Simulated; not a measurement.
# Au2Cl4, r2SCAN: a self-consistent calculation at fixed positions

Program: an electronic-structure code (development build), plane waves with its own PAW datasets. The cell is a known structure type with other elements put in, at an estimated volume, with no exact symmetry. It was generated, and needn't be a real material.

## Input

Lengths are in Å, energies in eV and positions fractional. Keys for the starting density, mixing and convergence are left out.

```yaml
crystal:
  lattice:
    - [3.89588255, -0.00482095, 0.01407063]
    - [-0.00422553, 3.40401916, -0.00649499]
    - [0.04062377, -0.0213895, 11.31165186]
  atoms:
    - { symbol: Au, position: [0.069636, 0.555594, 0.010915] }
    - { symbol: Au, position: [0.519751, 0.043372, 0.493532] }
    - { symbol: Cl, position: [0.222686, 0.894584, 0.159525] }
    - { symbol: Cl, position: [0.299043, 0.568488, 0.616041] }
    - { symbol: Cl, position: [0.672181, 0.509933, 0.360586] }
    - { symbol: Cl, position: [0.700483, 0.050161, 0.848646] }
kpoints:
  mp_grid: { grid: [5, 5, 2], shift: [0.0, 0.0, 0.5] }
magnetization:
  spin_polarized: false
scf:
  occupations: { method: fermi_dirac }
  lower_state_search: "off"
hamiltonian:
  pseudopotentials: { kind: paw }
  xc: r2scan
basis:
  ecutwfc: 500
```

## Result

- Free energy: -30661.4714 eV per cell, -5110.2452 eV per atom (its zero depends on the PAW datasets)
- Energy extrapolated to zero smearing: -30661.3836 eV per cell
- Valence electrons: 66
- k-points at the start of the run: 25
- Spin: not polarised

Electrons near each atom are the smooth valence density's integral over a sphere (radii in Å: Au 1.40, Cl 1.28). The spheres may overlap, only waves up to 11 Å⁻¹ are summed, and the values aren't ionic charges.

| Atom | Electrons |
|---|---|
| Au 1 | 17.75 |
| Au 2 | 17.97 |
| Cl 3 | 6.36 |
| Cl 4 | 6.26 |
| Cl 5 | 6.28 |
| Cl 6 | 6.05 |

Long-wave Fourier components of the smooth valence density, as its integral over the cell times exp(-iG·r), in electrons:

| h k l | d, Å | Re | Im |
|---|---|---|---|
| 0 0 1 | 11.311 | -1.70 | -2.83 |
| 0 0 2 | 5.656 | 27.6 | -0.72 |
| 1 0 0 | 3.896 | -5.36 | -4.61 |
| 0 0 3 | 3.771 | -2.60 | -2.46 |
| 1 0 1 | 3.692 | 25.8 | -8.00 |
| 1 0 -1 | 3.675 | 29.2 | -5.25 |
| 0 1 0 | 3.404 | -0.36 | 4.17 |
| 0 1 -1 | 3.263 | -17.0 | 5.47 |
| 0 1 1 | 3.256 | -12.5 | 8.27 |
| 1 0 2 | 3.219 | -15.3 | -9.17 |
| 1 0 -2 | 3.198 | 13.4 | 0.54 |
| 0 1 -2 | 2.921 | -6.34 | -2.30 |
| 0 1 2 | 2.912 | 3.24 | 3.17 |
| 0 0 4 | 2.828 | 11.0 | -2.61 |

This state isn't known to be the ground state.
